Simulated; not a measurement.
# TmSbNi, r2SCAN +U: a self-consistent calculation at fixed positions

Program: an electronic-structure code (development build), plane waves with its own PAW datasets. The cell is a known structure type with other elements put in, then strained and with its atoms displaced. It was generated, and needn't be a real material.

## Input

Lengths are in Å, energies in eV and positions fractional. Keys for the starting density, mixing and convergence are left out.

```yaml
crystal:
  lattice:
    - [-0.013262, 3.093212, 3.166341]
    - [3.05484, 0.072425, 3.080653]
    - [3.059646, 3.012331, 0.06762]
  atoms:
    - { symbol: Tm, position: [0.494599, 0.498592, 0.507304] }
    - { symbol: Sb, position: [0.012327, 0.989364, 0.015827] }
    - { symbol: Ni, position: [0.265447, 0.222158, 0.264453] }
kpoints:
  mp_grid: { grid: [5, 5, 5], shift: [0.5, 0.0, 0.0] }
magnetization:
  spin_polarized: false
scf:
  occupations: { method: cold, width: 0.0428 }
hamiltonian:
  pseudopotentials: { kind: paw }
  xc: r2scan
  hubbard:
    projectors: all-electron-ortho-atomic
    sites:
      - { species: Ni, l: d, u_eff: 4.95 }
      - { species: Tm, l: f, u_eff: 4.43 }
basis:
  ecutwfc: 500
```

## Result

- Free energy: -25264.9734 eV per cell, -8421.6578 eV per atom (its zero depends on the PAW datasets)
- Energy extrapolated to zero smearing: -25264.9720 eV per cell
- Valence electrons: 56
- k-points at the start of the run: 63
- Spin: not polarised

Electrons near each atom are the smooth valence density's integral over a sphere (radii in Å: Tm 1.40, Sb 1.40, Ni 1.38). The spheres may overlap, only waves up to 11 Å⁻¹ are summed, and the values aren't ionic charges.

| Atom | Electrons |
|---|---|
| Tm 1 | 21.03 |
| Sb 2 | 13.42 |
| Ni 3 | 18.12 |

Eigenvalues of the Hubbard occupation matrices (for one spin):

- Tm 1 4f: 0.17 1.00 1.00 1.00 1.00 1.00 1.00
- Ni 3 3d: 0.91 0.91 0.91 0.92 0.92

Long-wave Fourier components of the smooth valence density, as its integral over the cell times exp(-iG·r), in electrons:

| h k l | d, Å | Re | Im |
|---|---|---|---|
| 1 0 0 | 3.598 | -8.51 | -16.2 |
| 1 1 1 | 3.577 | -6.90 | 13.8 |
| 0 0 1 | 3.473 | -8.36 | -14.8 |
| 0 1 0 | 3.466 | -4.44 | -13.9 |
| 1 1 0 | 3.087 | 11.1 | -0.50 |
| 0 1 1 | 3.064 | 11.1 | -2.07 |
| 1 0 1 | 3.014 | 11.0 | 0.82 |
| 2 1 1 | 2.213 | 30.4 | -2.08 |
| 1 0 -1 | 2.181 | 30.2 | 1.07 |
| 1 2 1 | 2.168 | 29.9 | 1.62 |
| 1 -1 0 | 2.151 | 29.4 | -3.61 |
| 1 1 2 | 2.146 | 29.6 | -3.07 |
| 0 1 -1 | 2.104 | 28.8 | 4.58 |
| 2 1 0 | 1.886 | -5.28 | 8.66 |

This state isn't known to be the ground state.
